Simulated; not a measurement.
# CdCrF6, r2SCAN: a self-consistent calculation at fixed positions

Program: an electronic-structure code (development build), plane waves with its own PAW datasets. The cell is strained, with displaced atoms. It was generated, and needn't be a real material.

## Input

Lengths are in Å, energies in eV and positions fractional. Keys for the starting density, mixing and convergence are left out.

```yaml
crystal:
  lattice:
    - [2.511661, 4.343343, 0.003011]
    - [-2.506278, 4.340236, -0.001111]
    - [0.001969, -2.893525, 4.564678]
  atoms:
    - { symbol: Cd, position: [0.447262, 0.538466, 0.492266], spin: 0.6 }
    - { symbol: Cr, position: [0.01515, 0.010819, 0.009311], spin: -1.32 }
    - { symbol: F, position: [0.220136, 0.643256, 0.809054], spin: 0.6 }
    - { symbol: F, position: [0.940649, 0.188098, 0.754031], spin: 0.6 }
    - { symbol: F, position: [0.607592, 0.940112, 0.777523], spin: 0.6 }
    - { symbol: F, position: [0.803739, 0.351459, 0.206925], spin: 0.6 }
    - { symbol: F, position: [0.064033, 0.775934, 0.244025], spin: 0.6 }
    - { symbol: F, position: [0.422766, 0.053431, 0.224376], spin: 0.6 }
kpoints:
  mp_grid: { grid: [4, 4, 4], shift: [0.0, 0.0, 0.5] }
magnetization:
  spin_polarized: true
scf:
  occupations: { method: fermi_dirac }
  lower_state_search: "off"
hamiltonian:
  pseudopotentials: { kind: paw }
  xc: r2scan
basis:
  ecutwfc: 500
```

## Result

- Free energy: -16512.1400 eV per cell, -2064.0175 eV per atom (its zero depends on the PAW datasets)
- Valence electrons: 76
- Spin: collinear
- Total spin moment of the cell: about -2.0 μB

Electrons near each atom are the smooth valence density's integral over a sphere (radii in Å: Cd 1.40, Cr 1.40, F 0.96). The spheres may overlap, only waves up to 11 Å⁻¹ are summed, and the values aren't ionic charges. The spin moments are the program's own, from other spheres that don't overlap.

| Atom | Electrons | Spin moment, μB |
|---|---|---|
| Cd 1 | 18.77 | 0.00 |
| Cr 2 | 15.71 | -1.48 |
| F 3 | 6.81 | -0.01 |
| F 4 | 6.74 | 0.00 |
| F 5 | 6.74 | -0.02 |
| F 6 | 6.81 | -0.01 |
| F 7 | 6.79 | 0.00 |
| F 8 | 6.74 | -0.03 |

Long-wave Fourier components of the smooth valence density, as its integral over the cell times exp(-iG·r), in electrons:

| h k l | d, Å | Re | Im |
|---|---|---|---|
| 0 0 1 | 4.565 | 1.31 | -1.63 |
| 1 0 0 | 4.145 | 0.02 | -5.58 |
| 1 1 -1 | 4.138 | -2.22 | -2.77 |
| 0 1 0 | 4.138 | 2.93 | 3.58 |
| 0 1 -1 | 3.669 | 25.8 | -5.01 |
| 1 1 0 | 3.668 | 27.7 | 0.93 |
| 1 0 -1 | 3.667 | 24.2 | 3.54 |
| 1 0 1 | 2.692 | 19.5 | 2.77 |
| 1 1 -2 | 2.688 | 24.2 | -1.78 |
| 0 1 1 | 2.687 | 18.9 | -1.99 |
| 1 -1 0 | 2.509 | 2.12 | 7.83 |
| 2 1 -1 | 2.509 | 7.85 | 3.38 |
| 1 2 -1 | 2.506 | 5.65 | -5.30 |
| 0 1 -2 | 2.318 | -4.19 | 4.50 |

This state isn't known to be the ground state.
